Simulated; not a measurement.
# Zr2Ta4, PBE: a self-consistent calculation at fixed positions

Program: an electronic-structure code (development build), plane waves with its own PAW datasets. The cell is a known structure type with other elements put in, then strained and with its atoms displaced. It was generated, and needn't be a real material.

## Input

Lengths are in Å, energies in eV and positions fractional. Keys for the starting density, mixing and convergence are left out.

```yaml
crystal:
  lattice:
    - [-0.00361, 3.829142, 3.809417]
    - [3.865022, 0.002907, 3.8029]
    - [3.894663, 3.852266, -0.026733]
  atoms:
    - { symbol: Zr, position: [0.996522, 0.998917, 0.006331] }
    - { symbol: Zr, position: [0.238941, 0.251409, 0.252704] }
    - { symbol: Ta, position: [0.61741, 0.620486, 0.63423] }
    - { symbol: Ta, position: [0.135443, 0.61978, 0.619406] }
    - { symbol: Ta, position: [0.624322, 0.62254, 0.134981] }
    - { symbol: Ta, position: [0.631605, 0.113647, 0.622443] }
kpoints:
  mp_grid: { grid: [4, 4, 4], shift: [0.0, 0.5, 0.5] }
magnetization:
  spin_polarized: false
scf:
  occupations: { method: fermi_dirac }
  lower_state_search: "off"
hamiltonian:
  pseudopotentials: { kind: paw }
  xc: pbe
basis:
  ecutwfc: 420
```

## Result

- Free energy: -48096.0662 eV per cell, -8016.0110 eV per atom (its zero depends on the PAW datasets)
- Energy extrapolated to zero smearing: -48095.9080 eV per cell
- Valence electrons: 76
- k-points at the start of the run: 32
- Spin: not polarised

Electrons near each atom are the smooth valence density's integral over a sphere (radii in Å: Zr 1.40, Ta 1.40). The spheres may overlap, only waves up to 11 Å⁻¹ are summed, and the values aren't ionic charges.

| Atom | Electrons |
|---|---|
| Zr 1 | 10.04 |
| Zr 2 | 10.05 |
| Ta 3 | 11.60 |
| Ta 4 | 11.60 |
| Ta 5 | 11.58 |
| Ta 6 | 11.60 |

Long-wave Fourier components of the smooth valence density, as its integral over the cell times exp(-iG·r), in electrons:

| h k l | d, Å | Re | Im |
|---|---|---|---|
| 0 0 1 | 4.472 | -5.34 | 4.08 |
| 1 0 0 | 4.436 | -4.70 | 4.48 |
| 1 1 1 | 4.431 | -5.22 | -4.78 |
| 0 1 0 | 4.427 | -4.89 | 4.81 |
| 0 1 1 | 3.881 | -0.01 | -0.07 |
| 1 0 1 | 3.839 | 0.47 | -0.56 |
| 1 1 0 | 3.819 | 0.85 | -0.22 |
| 1 1 2 | 2.739 | 10.6 | 1.31 |
| 1 0 -1 | 2.734 | 10.5 | 1.25 |
| 1 -1 0 | 2.720 | 10.5 | 1.76 |
| 0 1 -1 | 2.715 | 10.4 | -0.01 |
| 1 2 1 | 2.711 | 10.4 | -0.74 |
| 2 1 1 | 2.701 | 10.4 | 0.43 |
| 0 1 2 | 2.346 | 11.5 | 9.73 |

This state isn't known to be the ground state.
